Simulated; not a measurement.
# F10Sb2, r2SCAN: a self-consistent calculation at fixed positions

Program: an electronic-structure code (development build), plane waves with its own PAW datasets. The cell is a known structure type with other elements put in, then strained and with its atoms displaced. It was generated, and needn't be a real material.

## Input

Lengths are in Å, energies in eV and positions fractional. Keys for the starting density, mixing and convergence are left out.

```yaml
crystal:
  lattice:
    - [2.867511, 5.066689, -0.010021]
    - [-2.923789, 5.099182, -0.08121]
    - [0.079121, -0.058541, 6.439641]
  atoms:
    - { symbol: F, position: [0.322101, 0.321465, 0.967671] }
    - { symbol: F, position: [0.650498, 0.678407, 0.484184] }
    - { symbol: F, position: [0.355835, 0.329507, 0.516113] }
    - { symbol: F, position: [0.636052, 0.697417, 0.028931] }
    - { symbol: F, position: [0.168297, 0.176849, 0.248355] }
    - { symbol: F, position: [0.836264, 0.346044, 0.746859] }
    - { symbol: F, position: [0.666717, 0.162567, 0.253566] }
    - { symbol: F, position: [0.810972, 0.838696, 0.760953] }
    - { symbol: F, position: [0.190115, 0.655212, 0.25795] }
    - { symbol: F, position: [0.326649, 0.85249, 0.742072] }
    - { symbol: Sb, position: [0.306379, 0.350071, 0.258177] }
    - { symbol: Sb, position: [0.664876, 0.675263, 0.735712] }
kpoints:
  mp_grid: { grid: [4, 4, 3], shift: [0.5, 0.0, 0.0] }
magnetization:
  spin_polarized: false
scf:
  occupations: { method: fermi_dirac }
  lower_state_search: "off"
hamiltonian:
  pseudopotentials: { kind: paw }
  xc: r2scan
basis:
  ecutwfc: 500
```

## Result

- Free energy: -21084.8272 eV per cell, -1757.0689 eV per atom (its zero depends on the PAW datasets)
- Energy extrapolated to zero smearing: -21084.8272 eV per cell
- Valence electrons: 100
- k-points at the start of the run: 24
- Spin: not polarised

Electrons near each atom are the smooth valence density's integral over a sphere (radii in Å: F 0.96, Sb 1.40). The spheres may overlap, only waves up to 11 Å⁻¹ are summed, and the values aren't ionic charges.

| Atom | Electrons |
|---|---|
| F 1 | 6.79 |
| F 2 | 7.01 |
| F 3 | 6.94 |
| F 4 | 6.79 |
| F 5 | 7.03 |
| F 6 | 6.93 |
| F 7 | 6.83 |
| F 8 | 7.05 |
| F 9 | 7.07 |
| F 10 | 6.91 |
| Sb 11 | 17.30 |
| Sb 12 | 17.40 |

Long-wave Fourier components of the smooth valence density, as the integral over the cell of the density times exp(-iG·r), in electrons:

| h k l | d, Å | Re | Im |
|---|---|---|---|
| 0 0 1 | 6.437 | -2.19 | 0.12 |
| 1 1 0 | 5.082 | -20.7 | -1.24 |
| 0 1 0 | 5.054 | -16.5 | 0.71 |
| 1 0 0 | 5.008 | -19.8 | -1.86 |
| 0 1 -1 | 4.035 | 27.1 | -2.32 |
| 1 1 -1 | 4.024 | -27.4 | 1.25 |
| 1 0 1 | 3.976 | -25.1 | -1.64 |
| 1 1 1 | 3.955 | 24.4 | -1.50 |
| 1 0 -1 | 3.929 | 28.2 | 0.41 |
| 0 1 1 | 3.918 | -22.9 | 1.91 |
| 0 0 2 | 3.219 | -30.1 | 0.20 |
| 1 2 0 | 2.938 | 27.8 | -1.24 |
| 2 1 0 | 2.910 | 27.3 | 0.58 |
| 1 -1 0 | 2.895 | 27.1 | 6.29 |

This state isn't known to be the ground state.
